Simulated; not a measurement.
# CaMg2Bi2, PBE0 with spin-orbit coupling: a self-consistent calculation at fixed positions

Program: an electronic-structure code (development build), plane waves with its own PAW datasets. The cell matches entry 4326718 of the Crystallography Open Database, at 0.974 times its volume per atom.

## Input

Lengths are in Å, energies in eV and positions fractional. Keys for the starting density, mixing and convergence are left out.

```yaml
crystal:
  lattice:
    - [4.682157, 0.0, 0.0]
    - [-2.341078, 4.054869, 0.0]
    - [0.0, 0.0, 7.584071]
  atoms:
    - { symbol: Ca, position: [0.0, 0.0, 0.0] }
    - { symbol: Mg, position: [0.3333, 0.6667, 0.6301] }
    - { symbol: Mg, position: [0.6667, 0.3333, 0.3699] }
    - { symbol: Bi, position: [0.3333, 0.6667, 0.2413] }
    - { symbol: Bi, position: [0.6667, 0.3333, 0.7587] }
kpoints:
  mp_grid: { grid: [3, 3, 1], shift: [0, 0, 0] }
magnetization:
  noncollinear: true
  spin_orbit: true
scf:
  occupations: { method: fermi_dirac, width: 0.0565 }
hamiltonian:
  pseudopotentials: { kind: paw_fr }
  xc: pbe0
basis:
  ecutwfc: 420
```

## Result

The hybrid ran on the mesh above. Its free energy and density were then corrected to a 5×5×3 mesh, by adding the change that a PBE run showed between the two meshes.

- Free energy: -30488.7747 eV per cell, -6097.7549 eV per atom (its zero depends on the PAW datasets)
- Valence electrons: 60
- k-points at the start of the run: 4
- Spin: spinor wavefunctions, with every site's spin moment under 0.01 μB

Electrons near each atom are the smooth valence density's integral over a sphere (radii in Å: Ca 1.40, Mg 1.40, Bi 1.40). The spheres may overlap, only waves up to 11 Å⁻¹ are summed, and the values aren't ionic charges.

| Atom | Electrons |
|---|---|
| Ca 1 | 8.34 |
| Mg 2 | 8.88 |
| Mg 3 | 8.88 |
| Bi 4 | 13.14 |
| Bi 5 | 13.14 |

Long-wave Fourier components of the smooth valence density, as its integral over the cell times exp(-iG·r), in electrons:

| h k l | d, Å | Re | Im |
|---|---|---|---|
| 0 0 1 | 7.584 | -2.37 | 0.00 |
| 0 1 0 | 4.055 | -11.5 | 0.00 |
| 1 0 0 | 4.055 | -11.5 | 0.00 |
| 1 -1 0 | 4.055 | -11.6 | 0.00 |
| 0 0 2 | 3.792 | -14.1 | 0.00 |
| 0 1 1 | 3.576 | 17.8 | 0.00 |
| 0 1 -1 | 3.576 | 4.18 | 0.00 |
| 1 0 1 | 3.576 | 4.18 | 0.00 |
| 1 0 -1 | 3.576 | 17.8 | 0.00 |
| 1 -1 1 | 3.576 | 17.8 | 0.00 |
| 1 -1 -1 | 3.576 | 4.19 | 0.00 |
| 0 1 2 | 2.770 | 25.9 | 0.00 |
| 0 1 -2 | 2.770 | -0.34 | 0.00 |
| 1 0 2 | 2.770 | -0.34 | 0.00 |

This state isn't known to be the ground state.
